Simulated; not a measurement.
# C2H4, HSE06: a self-consistent calculation at fixed positions

Program: an electronic-structure code (development build), plane waves with its own PAW datasets. The system is an isolated atom, molecule or cluster in a periodic box.

## Input

Lengths are in Å, energies in eV and positions fractional. Keys for the starting density, mixing and convergence are left out.

```yaml
crystal:
  lattice:
    - [12.753936, 0.0, 0.0]
    - [0.0, 13.053926, 0.0]
    - [0.0, 0.0, 12.195643]
  atoms:
    - { symbol: C, position: [0.498481885, 0.540698519, 0.532900852] }
    - { symbol: C, position: [0.497139467, 0.451303382, 0.478622115] }
    - { symbol: H, position: [0.571124233, 0.582372624, 0.536980013] }
    - { symbol: H, position: [0.427450557, 0.579135421, 0.552981567] }
    - { symbol: H, position: [0.572549443, 0.421843336, 0.447018433] }
    - { symbol: H, position: [0.430752276, 0.417627376, 0.462649781] }
kpoints:
  mp_grid: { grid: [1, 1, 1], shift: [0, 0, 0] }
magnetization:
  spin_polarized: false
scf:
  occupations: { method: fermi_dirac }
hamiltonian:
  pseudopotentials: { kind: paw }
  xc: hse06
basis:
  ecutwfc: 420
```

## Result

- Free energy: -565.1389 eV per cell, -94.1898 eV per atom (its zero depends on the PAW datasets)
- Valence electrons: 12
- k-points at the start of the run: 1
- Spin: not polarised

Electrons near each atom are the smooth valence density's integral over a sphere (radii in Å: C 1.06, H 0.66). The spheres may overlap, only waves up to 11 Å⁻¹ are summed, and the values aren't ionic charges.

| Atom | Electrons |
|---|---|
| C 1 | 4.59 |
| C 2 | 4.66 |
| H 3 | 0.89 |
| H 4 | 0.91 |
| H 5 | 0.85 |
| H 6 | 1.04 |

Long-wave Fourier components of the smooth valence density, as its integral over the cell times exp(-iG·r), in electrons:

| h k l | d, Å | Re | Im |
|---|---|---|---|
| 0 1 0 | 13.054 | -10.9 | -0.19 |
| 1 0 0 | 12.754 | -11.3 | -0.09 |
| 0 0 1 | 12.196 | -11.3 | 0.29 |
| 1 1 0 | 9.123 | 10.3 | 0.27 |
| 1 -1 0 | 9.123 | 10.3 | -0.10 |
| 0 1 1 | 8.912 | 9.49 | -0.09 |
| 0 1 -1 | 8.912 | 11.1 | 0.47 |
| 1 0 1 | 8.814 | 10.8 | -0.19 |
| 1 0 -1 | 8.814 | 10.6 | 0.37 |
| 1 1 1 | 7.305 | -9.02 | 0.00 |
| 1 1 -1 | 7.305 | -10.4 | -0.55 |
| 1 -1 1 | 7.305 | -10.5 | 0.37 |
| 1 -1 -1 | 7.305 | -8.94 | -0.16 |
| 0 2 0 | 6.527 | 8.02 | 0.30 |

This state isn't known to be the ground state.
